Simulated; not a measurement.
# V2H, revPBE +U: a self-consistent calculation at fixed positions

Program: an electronic-structure code (development build), plane waves with its own PAW datasets. The cell is strained, with displaced atoms. It was generated, and needn't be a real material.

## Input

Lengths are in Å, energies in eV and positions fractional. Keys for the starting density, mixing and convergence are left out.

```yaml
crystal:
  lattice:
    - [2.275768, 1.49876, -0.002364]
    - [2.30171, -1.537327, 0.024132]
    - [0.417062, 0.035513, -4.503405]
  atoms:
    - { symbol: V, position: [0.044263, 0.979518, 0.016525], spin: 2.0 }
    - { symbol: V, position: [0.491137, 0.492769, 0.515179], spin: 2.0 }
    - { symbol: H, position: [0.696452, 0.822144, 0.757137], spin: 0.0 }
kpoints:
  mp_grid: { grid: [7, 7, 4], shift: [0.5, 0.0, 0.0] }
magnetization:
  spin_polarized: true
scf:
  occupations: { method: fermi_dirac }
hamiltonian:
  pseudopotentials: { kind: paw }
  xc: revpbe
  hubbard:
    projectors: all-electron-ortho-atomic
    sites: [{ species: V, l: d, u_eff: 6.05 }]
basis:
  ecutwfc: 420
```

## Result

- Free energy: -5838.0266 eV per cell, -1946.0089 eV per atom (its zero depends on the PAW datasets)
- Energy extrapolated to zero smearing: -5838.0174 eV per cell
- Valence electrons: 27
- k-points at the start of the run: 99
- Spin: collinear
- Total spin moment of the cell: about 0.0 μB

Electrons near each atom are the smooth valence density's integral over a sphere (radii in Å: V 1.40, H 0.66). The spheres may overlap, only waves up to 11 Å⁻¹ are summed, and the values aren't ionic charges. The spin moments are the program's own, from other spheres that don't overlap.

| Atom | Electrons | Spin moment, μB |
|---|---|---|
| V 1 | 12.43 | -2.00 |
| V 2 | 12.44 | 1.97 |
| H 3 | 0.80 | -0.01 |

Long-wave Fourier components of the smooth valence density, as its integral over the cell times exp(-iG·r), in electrons:

| h k l | d, Å | Re | Im |
|---|---|---|---|
| 0 0 1 | 4.505 | 0.03 | 0.70 |
| 0 1 0 | 2.549 | 0.19 | 1.20 |
| 1 0 0 | 2.505 | -0.47 | -1.83 |
| 1 1 0 | 2.280 | 12.8 | -0.26 |
| 0 0 2 | 2.252 | 12.3 | -2.54 |
| 0 1 1 | 2.252 | 12.8 | 0.10 |
| 1 0 1 | 2.250 | 12.3 | -2.92 |
| 0 1 -1 | 2.186 | 13.0 | 2.14 |
| 1 0 -1 | 2.134 | 12.8 | 0.05 |
| 1 1 1 | 2.110 | -0.29 | -2.08 |
| 1 1 -1 | 1.966 | 0.15 | -0.91 |
| 1 0 2 | 1.730 | -0.45 | -1.97 |
| 0 1 2 | 1.717 | -0.15 | 0.01 |
| 1 1 2 | 1.677 | 9.40 | -2.12 |

This state isn't known to be the ground state.
